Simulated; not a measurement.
# Cd2Y, PBE: a self-consistent calculation at fixed positions

Program: an electronic-structure code (development build), plane waves with its own PAW datasets. The cell is strained, with displaced atoms. It was generated, and needn't be a real material.

## Input

Lengths are in Å, energies in eV and positions fractional. Keys for the starting density, mixing and convergence are left out.

```yaml
crystal:
  lattice:
    - [4.815848, -0.023594, -0.026774]
    - [-2.428357, 4.255522, 0.026327]
    - [-0.0192, 0.010716, 3.472571]
  atoms:
    - { symbol: Cd, position: [0.328252, 0.65233, 0.47015] }
    - { symbol: Cd, position: [0.664529, 0.339897, 0.504747] }
    - { symbol: "Y", position: [0.97023, 0.995227, 0.004695] }
kpoints:
  mp_grid: { grid: [4, 4, 5], shift: [0.5, 0.0, 0.5] }
magnetization:
  spin_polarized: false
scf:
  occupations: { method: cold, width: 0.2522 }
  lower_state_search: "off"
hamiltonian:
  pseudopotentials: { kind: paw }
  xc: pbe
basis:
  ecutwfc: 420
```

## Result

- Free energy: -20358.4994 eV per cell, -6786.1665 eV per atom (its zero depends on the PAW datasets)
- Energy extrapolated to zero smearing: -20358.4913 eV per cell
- Valence electrons: 51
- k-points at the start of the run: 40
- Spin: not polarised

Electrons near each atom are the smooth valence density's integral over a sphere (radii in Å: Cd 1.40, Y 1.40). The spheres may overlap, only waves up to 11 Å⁻¹ are summed, and the values aren't ionic charges.

| Atom | Electrons |
|---|---|
| Cd 1 | 18.88 |
| Cd 2 | 18.88 |
| Y 3 | 8.83 |

Long-wave Fourier components of the smooth valence density, as the integral over the cell of the density times exp(-iG·r), in electrons:

| h k l | d, Å | Re | Im |
|---|---|---|---|
| 0 1 0 | 4.244 | -10.8 | -0.22 |
| 1 -1 0 | 4.206 | -7.43 | 1.16 |
| 1 0 0 | 4.171 | -8.79 | 0.98 |
| 0 0 1 | 3.472 | -23.2 | -2.49 |
| 0 1 1 | 2.695 | 20.4 | 1.65 |
| 1 -1 -1 | 2.694 | 13.1 | 0.13 |
| 0 1 -1 | 2.679 | 15.9 | -0.35 |
| 1 0 -1 | 2.677 | 18.8 | 0.15 |
| 1 -1 1 | 2.661 | 17.8 | 1.59 |
| 1 0 1 | 2.660 | 14.0 | 1.67 |
| 1 -2 0 | 2.450 | 26.6 | -0.09 |
| 1 1 0 | 2.429 | 26.4 | 1.92 |
| 2 -1 0 | 2.408 | 26.1 | 1.80 |
| 0 2 0 | 2.122 | -4.27 | -0.17 |

This state isn't known to be the ground state.
